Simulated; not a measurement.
# Na3F6PH4Pt, a composed functional: a self-consistent calculation at fixed positions

Program: an electronic-structure code (development build), plane waves with its own PAW datasets. The cell is a stack of two films. It was generated, and needn't be a real material.

## Input

Lengths are in Å, energies in eV and positions fractional. Keys for the starting density, mixing and convergence are left out.

```yaml
crystal:
  lattice:
    - [5.150699, -0.075098, 0.040802]
    - [-2.527395, 4.477485, -0.084654]
    - [0.072382, -0.131639, 9.15507]
  atoms:
    - { symbol: Na, position: [0.507707, 0.1394, 0.309705] }
    - { symbol: F, position: [0.699907, 0.944529, 0.159534] }
    - { symbol: F, position: [0.130959, 0.97907, 0.150948] }
    - { symbol: F, position: [0.322272, 0.338129, 0.446595] }
    - { symbol: F, position: [0.903226, 0.361319, 0.434138] }
    - { symbol: F, position: [0.323, 0.76359, 0.44766] }
    - { symbol: F, position: [0.700094, 0.552483, 0.151881] }
    - { symbol: P, position: [0.841508, 0.806114, 0.045353] }
    - { symbol: H, position: [0.343089, 0.81783, 0.828674] }
    - { symbol: H, position: [0.904658, 0.398386, 0.848643] }
    - { symbol: H, position: [0.061311, 0.228475, 0.64898] }
    - { symbol: H, position: [0.482524, 0.638267, 0.659159] }
    - { symbol: Pt, position: [0.177981, 0.517011, 0.753319] }
    - { symbol: Na, position: [0.520617, 0.173837, 0.653911] }
    - { symbol: Na, position: [0.840542, 0.821746, 0.855156] }
kpoints:
  mp_grid: { grid: [4, 4, 2], shift: [0.0, 0.0, 0.0] }
magnetization:
  spin_polarized: false
scf:
  occupations: { method: fermi_dirac }
  lower_state_search: "off"
hamiltonian:
  pseudopotentials: { kind: paw }
  xc:
    exchange: { pbe: { weight: 1.0, kappa: 0.736, mu: 0.207 } }
    correlation: pbesol
basis:
  ecutwfc: 420
```

## Result

- Free energy: -22636.6050 eV per cell, -1509.1070 eV per atom (its zero depends on the PAW datasets)
- Energy extrapolated to zero smearing: -22636.4380 eV per cell
- Valence electrons: 96
- k-points at the start of the run: 20
- Spin: not polarised

Electrons near each atom are the smooth valence density's integral over a sphere (radii in Å: Na 1.40, F 0.96, P 1.39, H 0.66, Pt 1.40). The spheres may overlap, only waves up to 11 Å⁻¹ are summed, and the values aren't ionic charges.

| Atom | Electrons |
|---|---|
| Na 1 | 8.69 |
| F 2 | 6.83 |
| F 3 | 6.81 |
| F 4 | 6.51 |
| F 5 | 6.50 |
| F 6 | 6.49 |
| F 7 | 6.88 |
| P 8 | 8.73 |
| H 9 | 0.81 |
| H 10 | 0.80 |
| H 11 | 0.70 |
| H 12 | 0.69 |
| Pt 13 | 17.62 |
| Na 14 | 8.26 |
| Na 15 | 9.13 |

Long-wave Fourier components of the smooth valence density, as its integral over the cell times exp(-iG·r), in electrons:

| h k l | d, Å | Re | Im |
|---|---|---|---|
| 0 0 1 | 9.151 | -6.17 | 0.64 |
| 0 0 2 | 4.576 | -15.8 | -0.32 |
| 1 -1 0 | 4.462 | -5.66 | 1.06 |
| 1 0 0 | 4.449 | -3.09 | -3.70 |
| 0 1 0 | 4.439 | -2.87 | -0.44 |
| 1 -1 1 | 4.056 | 5.31 | -7.98 |
| 0 1 -1 | 4.040 | 11.9 | 34.4 |
| 1 0 -1 | 4.002 | 0.11 | 7.02 |
| 1 0 1 | 4.000 | 23.3 | 25.0 |
| 1 -1 -1 | 3.967 | 32.1 | 2.68 |
| 0 1 1 | 3.950 | 4.52 | 2.78 |
| 1 -1 2 | 3.240 | -1.31 | -7.50 |
| 0 1 -2 | 3.233 | 1.34 | 7.94 |
| 1 0 -2 | 3.191 | -4.08 | -3.66 |

This state isn't known to be the ground state.
